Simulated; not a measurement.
# Zr4Cd2P4, r2SCAN: a self-consistent calculation at fixed positions

Program: an electronic-structure code (development build), plane waves with its own PAW datasets. The cell is a known structure type with other elements put in, then strained and with its atoms displaced. It was generated, and needn't be a real material.

## Input

Lengths are in Å, energies in eV and positions fractional. Keys for the starting density, mixing and convergence are left out.

```yaml
crystal:
  lattice:
    - [4.104535, -0.054008, -0.056612]
    - [2.154941, -7.644953, -0.017578]
    - [0.096629, 0.009632, -6.940538]
  atoms:
    - { symbol: Zr, position: [0.310567, 0.396138, 0.404125] }
    - { symbol: Zr, position: [0.696425, 0.606851, 0.892901] }
    - { symbol: Zr, position: [0.443416, 0.077851, 0.745009] }
    - { symbol: Zr, position: [0.544333, 0.934883, 0.224215] }
    - { symbol: Cd, position: [0.097909, 0.803821, 0.582903] }
    - { symbol: Cd, position: [0.939709, 0.179282, 0.074182] }
    - { symbol: P, position: [0.056857, 0.884213, 0.949174] }
    - { symbol: P, position: [0.932399, 0.122015, 0.453908] }
    - { symbol: P, position: [0.326039, 0.367847, 0.997094] }
    - { symbol: P, position: [0.65208, 0.640345, 0.470313] }
kpoints:
  mp_grid: { grid: [5, 3, 3], shift: [0.0, 0.5, 0.0] }
magnetization:
  spin_polarized: false
scf:
  occupations: { method: gaussian, width: 0.0189 }
  lower_state_search: "off"
hamiltonian:
  pseudopotentials: { kind: paw }
  xc: r2scan
basis:
  ecutwfc: 500
```

## Result

- Free energy: -36357.0243 eV per cell, -3635.7024 eV per atom (its zero depends on the PAW datasets)
- Energy extrapolated to zero smearing: -36357.0237 eV per cell
- Valence electrons: 108
- k-points at the start of the run: 23
- Spin: not polarised

Electrons near each atom are the smooth valence density's integral over a sphere (radii in Å: Zr 1.40, Cd 1.40, P 1.39). The spheres may overlap, only waves up to 11 Å⁻¹ are summed, and the values aren't ionic charges.

| Atom | Electrons |
|---|---|
| Zr 1 | 9.80 |
| Zr 2 | 9.78 |
| Zr 3 | 9.92 |
| Zr 4 | 9.93 |
| Cd 5 | 19.00 |
| Cd 6 | 19.07 |
| P 7 | 4.69 |
| P 8 | 4.57 |
| P 9 | 4.60 |
| P 10 | 4.64 |

Long-wave Fourier components of the smooth valence density, as its integral over the cell times exp(-iG·r), in electrons:

| h k l | d, Å | Re | Im |
|---|---|---|---|
| 0 1 0 | 7.616 | 17.2 | 0.18 |
| 0 0 1 | 6.939 | 1.44 | 1.02 |
| 0 1 -1 | 5.138 | 17.7 | -18.3 |
| 0 1 1 | 5.120 | -11.6 | -19.4 |
| 1 1 0 | 3.988 | 7.92 | -1.39 |
| 1 0 0 | 3.935 | 9.53 | -3.75 |
| 0 2 0 | 3.808 | -9.32 | -3.11 |
| 1 1 1 | 3.497 | -5.99 | -20.1 |
| 0 0 2 | 3.469 | 15.2 | -10.5 |
| 1 0 1 | 3.464 | 5.81 | 17.3 |
| 1 1 -1 | 3.419 | 1.57 | -21.5 |
| 1 0 -1 | 3.383 | -2.70 | 16.6 |
| 0 2 -1 | 3.343 | -4.10 | -16.2 |
| 0 2 1 | 3.334 | 8.93 | -20.6 |

This state isn't known to be the ground state.
